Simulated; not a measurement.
# SmO6MoK2, a composed functional: a self-consistent calculation at fixed positions

Program: an electronic-structure code (development build), plane waves with its own PAW datasets. The cell is a known structure type with other elements put in, at an estimated volume. It was generated, and needn't be a real material.

## Input

Lengths are in Å, energies in eV and positions fractional. Keys for the starting density, mixing and convergence are left out.

```yaml
crystal:
  lattice:
    - [0.0, 6.007198, 0.0]
    - [6.007198, 0.0, 0.0]
    - [3.003599, 3.003599, -4.26268]
  atoms:
    - { symbol: Sm, position: [0.5, 0.5, 0.0] }
    - { symbol: O, position: [0.232, 0.232, 0.536] }
    - { symbol: O, position: [0.768, 0.768, 0.464] }
    - { symbol: Mo, position: [0.0, 0.0, 0.0] }
    - { symbol: K, position: [0.75, 0.25, 0.5] }
    - { symbol: K, position: [0.25, 0.75, 0.5] }
    - { symbol: O, position: [0.2341, 0.2341, 0.0] }
    - { symbol: O, position: [0.2341, 0.7659, 0.0] }
    - { symbol: O, position: [0.7659, 0.7659, 0.0] }
    - { symbol: O, position: [0.7659, 0.2341, 0.0] }
kpoints:
  mp_grid: { grid: [4, 4, 4], shift: [0.0, 0.0, 0.0] }
magnetization:
  spin_polarized: false
scf:
  occupations: { method: gaussian, width: 0.0392 }
  lower_state_search: "off"
hamiltonian:
  pseudopotentials: { kind: paw }
  xc:
    exchange: { pbe: { weight: 1.0, kappa: 0.632, mu: 0.1431 } }
    correlation: lda
basis:
  ecutwfc: 420
```

## Result

- Free energy: -19664.3981 eV per cell, -1966.4398 eV per atom (its zero depends on the PAW datasets)
- Energy extrapolated to zero smearing: -19664.3891 eV per cell
- Valence electrons: 84
- k-points at the start of the run: 13
- Spin: not polarised

Electrons near each atom are the smooth valence density's integral over a sphere (radii in Å: Sm 1.40, O 0.95, Mo 1.40, K 1.40). The spheres may overlap, only waves up to 11 Å⁻¹ are summed, and the values aren't ionic charges.

| Atom | Electrons |
|---|---|
| Sm 1 | 13.80 |
| O 2 | 5.64 |
| O 3 | 5.64 |
| Mo 4 | 13.09 |
| K 5 | 7.84 |
| K 6 | 7.84 |
| O 7 | 5.64 |
| O 8 | 5.64 |
| O 9 | 5.64 |
| O 10 | 5.64 |

Long-wave Fourier components of the smooth valence density, as its integral over the cell times exp(-iG·r), in electrons:

| h k l | d, Å | Re | Im |
|---|---|---|---|
| 0 1 0 | 4.911 | 1.90 | 0.00 |
| 0 1 1 | 4.911 | 1.90 | 0.00 |
| 1 0 0 | 4.911 | 1.90 | 0.00 |
| 1 0 1 | 4.911 | 1.90 | 0.00 |
| 0 0 1 | 4.263 | 18.9 | 0.00 |
| 1 1 1 | 4.248 | 18.8 | 0.00 |
| 1 -1 0 | 4.248 | 18.8 | 0.00 |
| 1 1 0 | 3.009 | 17.5 | 0.00 |
| 1 1 2 | 3.009 | 17.5 | 0.00 |
| 1 -1 1 | 3.009 | 17.5 | 0.00 |
| 1 -1 -1 | 3.009 | 17.5 | 0.00 |
| 0 2 1 | 3.004 | 17.5 | 0.00 |
| 2 0 1 | 3.004 | 17.5 | 0.00 |
| 0 1 2 | 2.569 | -2.12 | 0.00 |

This state isn't known to be the ground state.
